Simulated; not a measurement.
# TiNi2Ge9, a composed functional: a self-consistent calculation at fixed positions

Program: an electronic-structure code (development build), plane waves with its own PAW datasets. The cell is a known structure type with other elements put in, at an estimated volume. It was generated, and needn't be a real material.

## Input

Lengths are in Å, energies in eV and positions fractional. Keys for the starting density, mixing and convergence are left out.

```yaml
crystal:
  lattice:
    - [3.850481, 6.669227, 0.0]
    - [-3.850481, 6.669227, 0.0]
    - [0.0, 0.0, 3.712299]
  atoms:
    - { symbol: Ti, position: [0.0, 0.0, 0.0] }
    - { symbol: Ni, position: [0.3333, 0.3334, 0.0] }
    - { symbol: Ni, position: [0.6666, 0.6667, 0.0] }
    - { symbol: Ge, position: [0.20837, 0.20837, 0.5] }
    - { symbol: Ge, position: [0.79163, 0.41674, 0.5] }
    - { symbol: Ge, position: [0.58326, 0.20837, 0.5] }
    - { symbol: Ge, position: [0.79163, 0.79163, 0.5] }
    - { symbol: Ge, position: [0.20837, 0.58326, 0.5] }
    - { symbol: Ge, position: [0.41674, 0.79163, 0.5] }
    - { symbol: Ge, position: [0.0, 0.5, 0.0] }
    - { symbol: Ge, position: [0.5, 0.5, 0.0] }
    - { symbol: Ge, position: [0.5, 0.0, 0.0] }
kpoints:
  mp_grid: { grid: [3, 3, 5], shift: [0.0, 0.0, 0.0] }
magnetization:
  spin_polarized: false
scf:
  occupations: { method: tetrahedron }
  lower_state_search: "off"
hamiltonian:
  pseudopotentials: { kind: paw }
  xc: { exchange: r2scan, correlation: pbe }
basis:
  ecutwfc: 500
```

## Result

- Free energy: -52906.6156 eV per cell, -4408.8846 eV per atom (its zero depends on the PAW datasets)
- Valence electrons: 174
- k-points at the start of the run: 12
- Spin: not polarised

Electrons near each atom are the smooth valence density's integral over a sphere (radii in Å: Ti 1.40, Ni 1.38, Ge 1.40). The spheres may overlap, only waves up to 11 Å⁻¹ are summed, and the values aren't ionic charges.

| Atom | Electrons |
|---|---|
| Ti 1 | 10.25 |
| Ni 2 | 18.65 |
| Ni 3 | 18.65 |
| Ge 4 | 13.09 |
| Ge 5 | 13.09 |
| Ge 6 | 13.09 |
| Ge 7 | 13.09 |
| Ge 8 | 13.09 |
| Ge 9 | 13.09 |
| Ge 10 | 13.41 |
| Ge 11 | 13.41 |
| Ge 12 | 13.41 |

Long-wave Fourier components of the smooth valence density, as its integral over the cell times exp(-iG·r), in electrons:

| h k l | d, Å | Re | Im |
|---|---|---|---|
| 0 1 0 | 6.669 | -28.0 | 0.01 |
| 1 0 0 | 6.669 | -28.0 | -0.01 |
| 1 1 0 | 6.669 | -28.0 | 0.00 |
| 1 -1 0 | 3.850 | 18.7 | 0.02 |
| 1 2 0 | 3.850 | 18.7 | -0.01 |
| 2 1 0 | 3.850 | 18.7 | 0.01 |
| 0 0 1 | 3.712 | 5.81 | 0.00 |
| 0 2 0 | 3.335 | -1.07 | 0.01 |
| 2 0 0 | 3.335 | -1.07 | -0.01 |
| 2 2 0 | 3.335 | -1.09 | 0.00 |
| 0 1 1 | 3.244 | -9.75 | 0.00 |
| 0 1 -1 | 3.244 | -9.75 | 0.00 |
| 1 0 1 | 3.244 | -9.75 | 0.00 |
| 1 0 -1 | 3.244 | -9.75 | 0.00 |

This state isn't known to be the ground state.
